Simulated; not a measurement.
# Lu, PBE: a self-consistent calculation at fixed positions

Program: an electronic-structure code (development build), plane waves with its own PAW datasets. The system is an isolated atom, molecule or cluster in a periodic box.

## Input

Lengths are in Å, energies in eV and positions fractional. Keys for the starting density, mixing and convergence are left out.

```yaml
crystal:
  lattice:
    - [8.436815, 0.0, 0.0]
    - [0.0, 9.005727, 0.0]
    - [0.0, 0.0, 8.968284]
  atoms:
    - { symbol: Lu, position: [0.5, 0.5, 0.5], spin: 1.0 }
kpoints:
  mp_grid: { grid: [1, 1, 1], shift: [0.0, 0.0, 0.0] }
magnetization:
  spin_polarized: true
scf:
  occupations: { method: fermi_dirac }
hamiltonian:
  pseudopotentials: { kind: paw }
  xc: pbe
basis:
  ecutwfc: 420
```

## Result

- Free energy: -14728.4081 eV per cell, -14728.4081 eV per atom (its zero depends on the PAW datasets)
- Energy extrapolated to zero smearing: -14728.3265 eV per cell
- Valence electrons: 25
- k-points at the start of the run: 1
- Spin: collinear
- Total spin moment of the cell: about 1.0 μB

Electrons near each atom are the smooth valence density's integral over a sphere (radii in Å: Lu 1.40). The spheres may overlap, only waves up to 11 Å⁻¹ are summed, and the values aren't ionic charges. The spin moments are the program's own, from other spheres that don't overlap.

| Atom | Electrons | Spin moment, μB |
|---|---|---|
| Lu 1 | 22.70 | 0.97 |

Long-wave Fourier components of the smooth valence density, as its integral over the cell times exp(-iG·r), in electrons:

| h k l | d, Å | Re | Im |
|---|---|---|---|
| 0 1 0 | 9.006 | -23.6 | 0.00 |
| 0 0 1 | 8.968 | -23.5 | 0.00 |
| 1 0 0 | 8.437 | -23.4 | 0.00 |
| 0 1 1 | 6.355 | 22.3 | 0.00 |
| 0 1 -1 | 6.355 | 22.3 | 0.00 |
| 1 1 0 | 6.157 | 22.2 | 0.00 |
| 1 -1 0 | 6.157 | 22.2 | 0.00 |
| 1 0 1 | 6.145 | 22.2 | 0.00 |
| 1 0 -1 | 6.145 | 22.2 | 0.00 |
| 1 1 1 | 5.076 | -21.2 | 0.00 |
| 1 1 -1 | 5.076 | -21.2 | 0.00 |
| 1 -1 1 | 5.076 | -21.2 | 0.00 |
| 1 -1 -1 | 5.076 | -21.2 | 0.00 |
| 0 2 0 | 4.503 | 20.5 | 0.00 |

This state isn't known to be the ground state.
